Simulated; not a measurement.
# PbCrS3, HSE06: a self-consistent calculation at fixed positions

Program: an electronic-structure code (development build), plane waves with its own PAW datasets. The cell is a known structure type with other elements put in, at an estimated volume. It was generated, and needn't be a real material.

## Input

Lengths are in Å, energies in eV and positions fractional. Keys for the starting density, mixing and convergence are left out.

```yaml
crystal:
  lattice:
    - [4.44282929, 0.0, 0.0]
    - [0.0, 4.44282929, 0.0]
    - [0.0, 0.0, 5.48255958]
  atoms:
    - { symbol: Pb, position: [0.0, 0.0, 0.0], spin: 0.0 }
    - { symbol: Cr, position: [0.5, 0.5, 0.5674], spin: 2.1 }
    - { symbol: S, position: [0.5, 0.5, 0.2102], spin: 0.0 }
    - { symbol: S, position: [0.5, 0.0, 0.6915], spin: 0.0 }
    - { symbol: S, position: [0.0, 0.5, 0.6915], spin: 0.0 }
  symmetry: { detect: false, time_reversal: true }
kpoints:
  mp_grid: { grid: [2, 2, 2], shift: [0, 0, 0] }
magnetization:
  spin_polarized: true
scf:
  occupations: { method: fermi_dirac }
hamiltonian:
  pseudopotentials: { kind: paw }
  xc: hse06
basis:
  ecutwfc: 420
```

## Result

The hybrid ran on the mesh above. Its free energy and density were then corrected to a 4×4×4 mesh, by adding the change that a PBE run showed between the two meshes.

- Free energy: -17995.9241 eV per cell, -3599.1848 eV per atom (its zero depends on the PAW datasets)
- Valence electrons: 46
- k-points at the start of the run: 8
- Spin: collinear
- Total spin moment of the cell: about 2.1 μB

Electrons near each atom are the smooth valence density's integral over a sphere (radii in Å: Pb 1.40, Cr 1.40, S 1.32). The spheres may overlap, only waves up to 11 Å⁻¹ are summed, and the values aren't ionic charges. The spin moments are the program's own, from other spheres that don't overlap.

| Atom | Electrons | Spin moment, μB |
|---|---|---|
| Pb 1 | 11.86 | 0.04 |
| Cr 2 | 13.94 | 2.10 |
| S 3 | 5.51 | -0.12 |
| S 4 | 5.45 | -0.20 |
| S 5 | 5.45 | -0.20 |

Long-wave Fourier components of the smooth valence density, as its integral over the cell times exp(-iG·r), in electrons:

| h k l | d, Å | Re | Im |
|---|---|---|---|
| 0 0 1 | 5.483 | -2.13 | 9.13 |
| 0 1 0 | 4.443 | -5.33 | 0.00 |
| 1 0 0 | 4.443 | -5.33 | 0.00 |
| 0 1 1 | 3.452 | 16.9 | -0.93 |
| 0 1 -1 | 3.452 | 16.9 | 0.93 |
| 1 0 1 | 3.452 | 16.9 | -0.93 |
| 1 0 -1 | 3.452 | 16.9 | 0.93 |
| 1 1 0 | 3.142 | 14.4 | 0.00 |
| 1 -1 0 | 3.142 | 14.5 | 0.00 |
| 0 0 2 | 2.741 | 7.32 | -10.5 |
| 1 1 1 | 2.726 | 0.80 | -2.71 |
| 1 1 -1 | 2.726 | 0.80 | 2.71 |
| 1 -1 1 | 2.726 | 0.82 | -2.77 |
| 1 -1 -1 | 2.726 | 0.82 | 2.77 |

This state isn't known to be the ground state. A hybrid can settle in a wrong state on a partly filled d or f shell, so these values are doubtful.
